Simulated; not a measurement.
# CuCd2P2O7, r2SCAN: a self-consistent calculation at fixed positions

Program: an electronic-structure code (development build), plane waves with its own PAW datasets. The cell is a crystal's, with a point defect. It was generated, and needn't be a real material.

## Input

Lengths are in Å, energies in eV and positions fractional. Keys for the starting density, mixing and convergence are left out.

```yaml
crystal:
  lattice:
    - [4.880504, -0.008403, 0.003454]
    - [1.939137, 5.337781, 0.009164]
    - [0.439162, 1.826322, 6.588659]
  atoms:
    - { symbol: Cu, position: [0.981026, 0.013891, 0.990445] }
    - { symbol: Cd, position: [0.280881, 0.283507, 0.307358] }
    - { symbol: Cd, position: [0.714164, 0.724043, 0.670386] }
    - { symbol: P, position: [0.370943, 0.315153, 0.779578] }
    - { symbol: P, position: [0.643744, 0.661074, 0.215588] }
    - { symbol: O, position: [0.786818, 0.399262, 0.33022] }
    - { symbol: O, position: [0.213242, 0.618637, 0.667409] }
    - { symbol: O, position: [0.305484, 0.69263, 0.172411] }
    - { symbol: O, position: [0.691222, 0.302624, 0.841156] }
    - { symbol: O, position: [0.199855, 0.245027, 0.98455] }
    - { symbol: O, position: [0.766035, 0.769476, 0.004294] }
    - { symbol: O, position: [0.382767, 0.121146, 0.660991] }
kpoints:
  mp_grid: { grid: [4, 4, 3], shift: [0.5, 0.0, 0.5] }
magnetization:
  spin_polarized: false
scf:
  occupations: { method: fermi_dirac }
  lower_state_search: "off"
hamiltonian:
  pseudopotentials: { kind: paw }
  xc: r2scan
total_charge: 1
basis:
  ecutwfc: 500
```

## Result

- Free energy: -28673.3727 eV per cell, -2389.4477 eV per atom (its zero depends on the PAW datasets)
- Energy extrapolated to zero smearing: -28673.2793 eV per cell
- Valence electrons: 110
- k-points at the start of the run: 24
- Spin: not polarised

Electrons near each atom are the smooth valence density's integral over a sphere (radii in Å: Cu 1.40, Cd 1.40, P 1.39, O 0.95). The spheres may overlap, only waves up to 11 Å⁻¹ are summed, and the values aren't ionic charges.

| Atom | Electrons |
|---|---|
| Cu 1 | 18.80 |
| Cd 2 | 18.42 |
| Cd 3 | 18.40 |
| P 4 | 8.68 |
| P 5 | 8.19 |
| O 6 | 5.95 |
| O 7 | 5.75 |
| O 8 | 5.75 |
| O 9 | 5.83 |
| O 10 | 5.82 |
| O 11 | 5.82 |
| O 12 | 5.88 |

Long-wave Fourier components of the smooth valence density, as its integral over the cell times exp(-iG·r), in electrons:

| h k l | d, Å | Re | Im |
|---|---|---|---|
| 0 0 1 | 6.586 | 12.7 | 5.02 |
| 0 1 0 | 5.145 | 0.18 | -4.88 |
| 0 1 1 | 4.715 | 1.86 | 3.86 |
| 1 0 0 | 4.588 | 2.78 | -1.42 |
| 1 1 0 | 4.194 | -15.1 | 0.18 |
| 1 1 1 | 3.888 | 21.6 | -2.19 |
| 1 0 -1 | 3.822 | 38.6 | 5.00 |
| 1 0 1 | 3.709 | -1.00 | 0.07 |
| 0 1 -1 | 3.611 | 34.8 | -7.66 |
| 0 0 2 | 3.293 | -8.99 | -4.17 |
| 1 1 -1 | 3.268 | 22.4 | 3.14 |
| 0 1 2 | 3.190 | 56.6 | 0.79 |
| 1 -1 0 | 2.965 | 37.8 | 0.19 |
| 1 -1 -1 | 2.901 | 8.39 | 6.22 |

This state isn't known to be the ground state.
